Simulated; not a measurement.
# Cl8Bi4, r2SCAN: a self-consistent calculation at fixed positions

Program: an electronic-structure code (development build), plane waves with its own PAW datasets. The cell is a known structure type with other elements put in, at an estimated volume. It was generated, and needn't be a real material.

## Input

Lengths are in Å, energies in eV and positions fractional. Keys for the starting density, mixing and convergence are left out.

```yaml
crystal:
  lattice:
    - [8.080575, 0.0, 0.0]
    - [0.0, 9.546754, 0.0]
    - [0.0, 0.0, 4.593475]
  atoms:
    - { symbol: Cl, position: [0.022, 0.845, 0.25] }
    - { symbol: Cl, position: [0.978, 0.155, 0.75] }
    - { symbol: Cl, position: [0.522, 0.655, 0.25] }
    - { symbol: Cl, position: [0.478, 0.345, 0.75] }
    - { symbol: Cl, position: [0.644, 0.075, 0.25] }
    - { symbol: Cl, position: [0.356, 0.925, 0.75] }
    - { symbol: Cl, position: [0.144, 0.425, 0.25] }
    - { symbol: Cl, position: [0.856, 0.575, 0.75] }
    - { symbol: Bi, position: [0.231, 0.074, 0.25] }
    - { symbol: Bi, position: [0.769, 0.926, 0.75] }
    - { symbol: Bi, position: [0.731, 0.426, 0.25] }
    - { symbol: Bi, position: [0.269, 0.574, 0.75] }
kpoints:
  mp_grid: { grid: [3, 2, 4], shift: [0.0, 0.5, 0.0] }
magnetization:
  spin_polarized: false
scf:
  occupations: { method: fermi_dirac }
  lower_state_search: "off"
hamiltonian:
  pseudopotentials: { kind: paw }
  xc: r2scan
total_charge: 1
basis:
  ecutwfc: 500
```

## Result

- Free energy: -58326.1989 eV per cell, -4860.5166 eV per atom (its zero depends on the PAW datasets)
- Energy extrapolated to zero smearing: -58326.0621 eV per cell
- Valence electrons: 115
- k-points at the start of the run: 6
- Spin: not polarised

Electrons near each atom are the smooth valence density's integral over a sphere (radii in Å: Cl 1.28, Bi 1.40). The spheres may overlap, only waves up to 11 Å⁻¹ are summed, and the values aren't ionic charges.

| Atom | Electrons |
|---|---|
| Cl 1 | 6.12 |
| Cl 2 | 6.12 |
| Cl 3 | 6.12 |
| Cl 4 | 6.12 |
| Cl 5 | 6.12 |
| Cl 6 | 6.12 |
| Cl 7 | 6.12 |
| Cl 8 | 6.12 |
| Bi 9 | 12.41 |
| Bi 10 | 12.41 |
| Bi 11 | 12.41 |
| Bi 12 | 12.41 |

Long-wave Fourier components of the smooth valence density, as its integral over the cell times exp(-iG·r), in electrons:

| h k l | d, Å | Re | Im |
|---|---|---|---|
| 1 1 0 | 6.168 | 5.37 | 0.00 |
| 1 -1 0 | 6.168 | 5.37 | 0.00 |
| 0 2 0 | 4.773 | 31.1 | 0.00 |
| 0 1 1 | 4.139 | -10.9 | 0.00 |
| 0 1 -1 | 4.139 | 10.9 | 0.00 |
| 1 2 0 | 4.110 | -17.1 | 0.00 |
| 1 -2 0 | 4.110 | 17.1 | 0.00 |
| 2 0 0 | 4.040 | -24.8 | 0.00 |
| 2 1 0 | 3.721 | -7.90 | 0.00 |
| 2 -1 0 | 3.721 | 7.90 | 0.00 |
| 1 1 1 | 3.684 | -22.1 | 0.00 |
| 1 1 -1 | 3.684 | 22.1 | 0.00 |
| 1 -1 1 | 3.684 | -22.1 | 0.00 |
| 1 -1 -1 | 3.684 | 22.1 | 0.00 |

This state isn't known to be the ground state.
